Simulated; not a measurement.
# Bi3Er3Pd3, r2SCAN: a self-consistent calculation at fixed positions

Program: an electronic-structure code (development build), plane waves with its own PAW datasets. The cell is a known structure type with other elements put in, then strained and with its atoms displaced. It was generated, and needn't be a real material.

## Input

Lengths are in Å, energies in eV and positions fractional. Keys for the starting density, mixing and convergence are left out.

```yaml
crystal:
  lattice:
    - [7.621907, -0.111412, -0.121968]
    - [-3.907439, 6.740708, 0.093516]
    - [-0.058473, 0.018009, 3.644662]
  atoms:
    - { symbol: Bi, position: [0.223222, 0.971048, 0.962434] }
    - { symbol: Bi, position: [0.712167, 0.757098, 0.03969] }
    - { symbol: Bi, position: [0.01138, 0.27894, 0.005129] }
    - { symbol: Er, position: [0.569185, 0.013436, 0.49447] }
    - { symbol: Er, position: [0.404987, 0.391118, 0.463182] }
    - { symbol: Er, position: [0.01439, 0.571618, 0.554639] }
    - { symbol: Pd, position: [0.32657, 0.657819, 0.039959] }
    - { symbol: Pd, position: [0.661441, 0.324315, 0.950177] }
    - { symbol: Pd, position: [0.992741, 0.961578, 0.546352] }
kpoints:
  mp_grid: { grid: [3, 3, 5], shift: [0.0, 0.0, 0.0] }
magnetization:
  spin_polarized: false
scf:
  occupations: { method: fermi_dirac }
  lower_state_search: standard
hamiltonian:
  pseudopotentials: { kind: paw }
  xc: r2scan
basis:
  ecutwfc: 500
```

## Result

- Free energy: -94484.0725 eV per cell, -10498.2303 eV per atom (its zero depends on the PAW datasets)
- Energy extrapolated to zero smearing: -94483.5064 eV per cell
- Valence electrons: 165
- k-points at the start of the run: 23
- Spin: not polarised

Electrons near each atom are the smooth valence density's integral over a sphere (radii in Å: Bi 1.40, Er 1.40, Pd 1.40). The spheres may overlap, only waves up to 11 Å⁻¹ are summed, and the values aren't ionic charges.

| Atom | Electrons |
|---|---|
| Bi 1 | 13.33 |
| Bi 2 | 13.14 |
| Bi 3 | 13.15 |
| Er 4 | 20.12 |
| Er 5 | 20.10 |
| Er 6 | 20.22 |
| Pd 7 | 17.61 |
| Pd 8 | 17.46 |
| Pd 9 | 17.87 |

Long-wave Fourier components of the smooth valence density, as its integral over the cell times exp(-iG·r), in electrons:

| h k l | d, Å | Re | Im |
|---|---|---|---|
| 1 -1 0 | 6.701 | -7.13 | -1.24 |
| 0 1 0 | 6.683 | -3.01 | -0.07 |
| 1 0 0 | 6.537 | -2.51 | -5.53 |
| 1 -2 0 | 3.895 | 15.2 | -1.92 |
| 2 -1 0 | 3.808 | 7.12 | -8.84 |
| 1 1 0 | 3.798 | 7.63 | 18.4 |
| 0 0 1 | 3.643 | -6.55 | 5.40 |
| 2 -2 0 | 3.350 | 28.2 | -3.86 |
| 0 2 0 | 3.341 | 17.8 | 12.0 |
| 2 0 0 | 3.268 | 23.1 | -8.14 |
| 1 -1 -1 | 3.245 | -15.0 | 13.2 |
| 1 0 -1 | 3.214 | -0.45 | -10.7 |
| 0 1 1 | 3.211 | -4.98 | 5.35 |
| 0 1 -1 | 3.187 | -9.14 | -0.43 |

This state isn't known to be the ground state.
